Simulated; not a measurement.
# Ni3Fe3As3, BLYP: a self-consistent calculation at fixed positions

Program: an electronic-structure code (development build), plane waves with its own PAW datasets. The cell is a known structure type with other elements put in, at an estimated volume. It was generated, and needn't be a real material.

## Input

Lengths are in Å, energies in eV and positions fractional. Keys for the starting density, mixing and convergence are left out.

```yaml
crystal:
  lattice:
    - [6.16131021, 0.0, 0.0]
    - [-3.08065511, 5.33585417, 0.0]
    - [0.0, 0.0, 3.6895164]
  atoms:
    - { symbol: Ni, position: [0.2515, 0.0, 0.0], spin: 2.0 }
    - { symbol: Ni, position: [0.7485, 0.7485, 0.0], spin: 2.0 }
    - { symbol: Ni, position: [0.0, 0.2515, 0.0], spin: 2.0 }
    - { symbol: Fe, position: [0.5729, 0.0, 0.5], spin: 4.0 }
    - { symbol: Fe, position: [0.4271, 0.4271, 0.5], spin: 4.0 }
    - { symbol: Fe, position: [0.0, 0.5729, 0.5], spin: 4.0 }
    - { symbol: As, position: [0.0, 0.0, 0.5], spin: 0.0 }
    - { symbol: As, position: [0.3333, 0.6667, 0.0], spin: 0.0 }
    - { symbol: As, position: [0.6667, 0.3333, 0.0], spin: 0.0 }
  symmetry: { detect: false, time_reversal: true }
kpoints:
  mp_grid: { grid: [4, 4, 5], shift: [0.0, 0.0, 0.5] }
magnetization:
  spin_polarized: true
scf:
  occupations: { method: fermi_dirac }
  lower_state_search: "off"
hamiltonian:
  pseudopotentials: { kind: paw }
  xc: blyp
basis:
  ecutwfc: 420
```

## Result

- Free energy: -45609.5680 eV per cell, -5067.7298 eV per atom (its zero depends on the PAW datasets)
- Energy extrapolated to zero smearing: -45609.4138 eV per cell
- Valence electrons: 147
- k-points at the start of the run: 42
- Spin: collinear
- Total spin moment of the cell: about 6.8 μB

Electrons near each atom are the smooth valence density's integral over a sphere (radii in Å: Ni 1.38, Fe 1.40, As 1.40). The spheres may overlap, only waves up to 11 Å⁻¹ are summed, and the values aren't ionic charges. The spin moments are the program's own, from other spheres that don't overlap.

| Atom | Electrons | Spin moment, μB |
|---|---|---|
| Ni 1 | 17.96 | 0.01 |
| Ni 2 | 17.96 | 0.01 |
| Ni 3 | 17.96 | 0.01 |
| Fe 4 | 15.51 | 2.32 |
| Fe 5 | 15.51 | 2.33 |
| Fe 6 | 15.51 | 2.32 |
| As 7 | 14.47 | -0.03 |
| As 8 | 14.50 | -0.01 |
| As 9 | 14.50 | -0.01 |

Long-wave Fourier components of the smooth valence density, as its integral over the cell times exp(-iG·r), in electrons:

| h k l | d, Å | Re | Im |
|---|---|---|---|
| 0 1 0 | 5.336 | 4.74 | 0.00 |
| 1 -1 0 | 5.336 | 4.73 | 0.00 |
| 1 0 0 | 5.336 | 4.74 | 0.00 |
| 0 0 1 | 3.689 | 17.9 | 0.00 |
| 1 -2 0 | 3.081 | 2.81 | -8.46 |
| 1 1 0 | 3.081 | 2.81 | -8.46 |
| 2 -1 0 | 3.081 | 2.81 | 8.46 |
| 0 1 1 | 3.035 | 2.32 | 0.00 |
| 0 1 -1 | 3.035 | 2.32 | 0.00 |
| 1 -1 1 | 3.035 | 2.31 | 0.00 |
| 1 -1 -1 | 3.035 | 2.31 | 0.00 |
| 1 0 1 | 3.035 | 2.32 | 0.00 |
| 1 0 -1 | 3.035 | 2.32 | 0.00 |
| 0 2 0 | 2.668 | 10.7 | 0.00 |

This state isn't known to be the ground state.
